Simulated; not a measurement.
# Cd4Li4Ti4O2, PBE +U: a self-consistent calculation at fixed positions

Program: an electronic-structure code (development build), plane waves with its own PAW datasets. The cell is a known structure type with other elements put in, at an estimated volume. It was generated, and needn't be a real material.

## Input

Lengths are in Å, energies in eV and positions fractional. Keys for the starting density, mixing and convergence are left out.

```yaml
crystal:
  lattice:
    - [3.85783586, 3.85783586, 0.0]
    - [5.78675379, 1.92891793, -7.69129584]
    - [1.92891793, 5.78675379, -7.69129584]
  atoms:
    - { symbol: Cd, position: [0.24298, 0.87851, 0.87851] }
    - { symbol: Cd, position: [0.74298, 0.37851, 0.37851] }
    - { symbol: Cd, position: [0.25702, 0.62149, 0.62149] }
    - { symbol: Cd, position: [0.75702, 0.12149, 0.12149] }
    - { symbol: Li, position: [0.1376, 0.1812, 0.1812] }
    - { symbol: Li, position: [0.6376, 0.6812, 0.6812] }
    - { symbol: Li, position: [0.3624, 0.3188, 0.3188] }
    - { symbol: Li, position: [0.8624, 0.8188, 0.8188] }
    - { symbol: Ti, position: [0.25, 0.75, 0.25], spin: 1.0 }
    - { symbol: Ti, position: [0.75, 0.25, 0.75], spin: 1.0 }
    - { symbol: Ti, position: [0.25, 0.25, 0.75], spin: -1.0 }
    - { symbol: Ti, position: [0.75, 0.75, 0.25], spin: -1.0 }
    - { symbol: O, position: [0.0, 0.5, 0.5] }
    - { symbol: O, position: [0.5, 0.0, 0.0] }
kpoints:
  mp_grid: { grid: [4, 4, 4], shift: [0.0, 0.5, 0.5] }
magnetization:
  spin_polarized: true
scf:
  occupations: { method: fermi_dirac }
hamiltonian:
  pseudopotentials: { kind: paw }
  xc: pbe
  hubbard:
    projectors: all-electron-ortho-atomic
    sites: [{ species: Ti, l: d, u: 6.48, j: 0.49 }]
basis:
  ecutwfc: 420
```

## Result

- Free energy: -44952.9648 eV per cell, -3210.9261 eV per atom (its zero depends on the PAW datasets)
- Energy extrapolated to zero smearing: -44952.8759 eV per cell
- Valence electrons: 152
- k-points at the start of the run: 22
- Spin: collinear
- Total spin moment of the cell: about 0.1 μB

Electrons near each atom are the smooth valence density's integral over a sphere (radii in Å: Cd 1.40, Li 1.40, Ti 1.40, O 0.95). The spheres may overlap, only waves up to 11 Å⁻¹ are summed, and the values aren't ionic charges. The spin moments are the program's own, from other spheres that don't overlap.

| Atom | Electrons | Spin moment, μB |
|---|---|---|
| Cd 1 | 19.00 | 0.00 |
| Cd 2 | 19.00 | 0.00 |
| Cd 3 | 19.00 | 0.00 |
| Cd 4 | 19.00 | 0.00 |
| Li 5 | 2.60 | 0.00 |
| Li 6 | 2.60 | 0.00 |
| Li 7 | 2.60 | 0.00 |
| Li 8 | 2.60 | 0.00 |
| Ti 9 | 11.63 | 1.02 |
| Ti 10 | 11.63 | 1.02 |
| Ti 11 | 11.63 | -1.02 |
| Ti 12 | 11.63 | -1.02 |
| O 13 | 5.96 | 0.00 |
| O 14 | 5.96 | 0.00 |

Long-wave Fourier components of the smooth valence density, as its integral over the cell times exp(-iG·r), in electrons:

| h k l | d, Å | Re | Im |
|---|---|---|---|
| 0 1 1 | 7.691 | 51.4 | 0.00 |
| 0 2 2 | 3.846 | -18.3 | 0.00 |
| 1 1 0 | 3.742 | 30.9 | 0.00 |
| 1 1 2 | 3.742 | 30.9 | 0.00 |
| 1 0 1 | 3.742 | 30.9 | 0.00 |
| 1 2 1 | 3.742 | 30.9 | 0.00 |
| 1 0 -1 | 3.083 | -37.7 | 0.00 |
| 1 2 3 | 3.083 | -37.8 | 0.00 |
| 1 3 2 | 3.083 | -37.7 | 0.00 |
| 1 -1 0 | 3.083 | -37.8 | 0.00 |
| 0 1 -1 | 2.728 | 38.2 | 0.00 |
| 2 2 2 | 2.728 | 38.2 | 0.00 |
| 0 0 2 | 2.571 | -19.6 | 0.00 |
| 2 3 3 | 2.571 | -19.6 | 0.00 |

This state isn't known to be the ground state.
